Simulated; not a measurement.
# Si2LiCo, PBE: a self-consistent calculation at fixed positions

Program: an electronic-structure code (development build), plane waves with its own PAW datasets. The cell is a known structure type with other elements put in, then strained and with its atoms displaced. It was generated, and needn't be a real material.

## Input

Lengths are in Å, energies in eV and positions fractional. Keys for the starting density, mixing and convergence are left out.

```yaml
crystal:
  lattice:
    - [-0.169748, 2.996154, 2.995475]
    - [2.735119, -0.068856, 2.894582]
    - [2.752675, 2.912817, -0.086412]
  atoms:
    - { symbol: Si, position: [0.264964, 0.242131, 0.229084] }
    - { symbol: Si, position: [0.734011, 0.755787, 0.763303] }
    - { symbol: Li, position: [0.508161, 0.507032, 0.504201] }
    - { symbol: Co, position: [0.005677, 0.99959, 0.991097] }
kpoints:
  mp_grid: { grid: [5, 5, 5], shift: [0.0, 0.5, 0.0] }
magnetization:
  spin_polarized: false
scf:
  occupations: { method: fermi_dirac }
  lower_state_search: "off"
hamiltonian:
  pseudopotentials: { kind: paw }
  xc: pbe
basis:
  ecutwfc: 420
```

## Result

- Free energy: -6603.2913 eV per cell, -1650.8228 eV per atom (its zero depends on the PAW datasets)
- Energy extrapolated to zero smearing: -6603.2721 eV per cell
- Valence electrons: 28
- k-points at the start of the run: 63
- Spin: not polarised

Electrons near each atom are the smooth valence density's integral over a sphere (radii in Å: Si 1.40, Li 1.40, Co 1.39). The spheres may overlap, only waves up to 11 Å⁻¹ are summed, and the values aren't ionic charges.

| Atom | Electrons |
|---|---|
| Si 1 | 3.39 |
| Si 2 | 3.39 |
| Li 3 | 3.32 |
| Co 4 | 16.91 |

Long-wave Fourier components of the smooth valence density, as its integral over the cell times exp(-iG·r), in electrons:

| h k l | d, Å | Re | Im |
|---|---|---|---|
| 1 0 0 | 3.525 | 11.3 | -0.38 |
| 0 0 1 | 3.392 | 11.7 | 0.82 |
| 0 1 0 | 3.364 | 11.5 | 0.13 |
| 1 1 1 | 3.256 | 11.1 | 0.55 |
| 1 0 1 | 2.986 | 12.4 | 0.04 |
| 1 1 0 | 2.983 | 12.4 | -0.63 |
| 0 1 1 | 2.822 | 12.3 | 0.53 |
| 1 0 -1 | 2.119 | 11.7 | -0.96 |
| 2 1 1 | 2.113 | 11.6 | -0.38 |
| 0 1 -1 | 2.108 | 11.6 | -0.56 |
| 1 -1 0 | 2.106 | 11.6 | -0.39 |
| 1 1 2 | 1.999 | 10.9 | 0.53 |
| 1 2 1 | 1.987 | 10.8 | 0.00 |
| 2 1 0 | 1.834 | 7.30 | -0.40 |

This state isn't known to be the ground state.
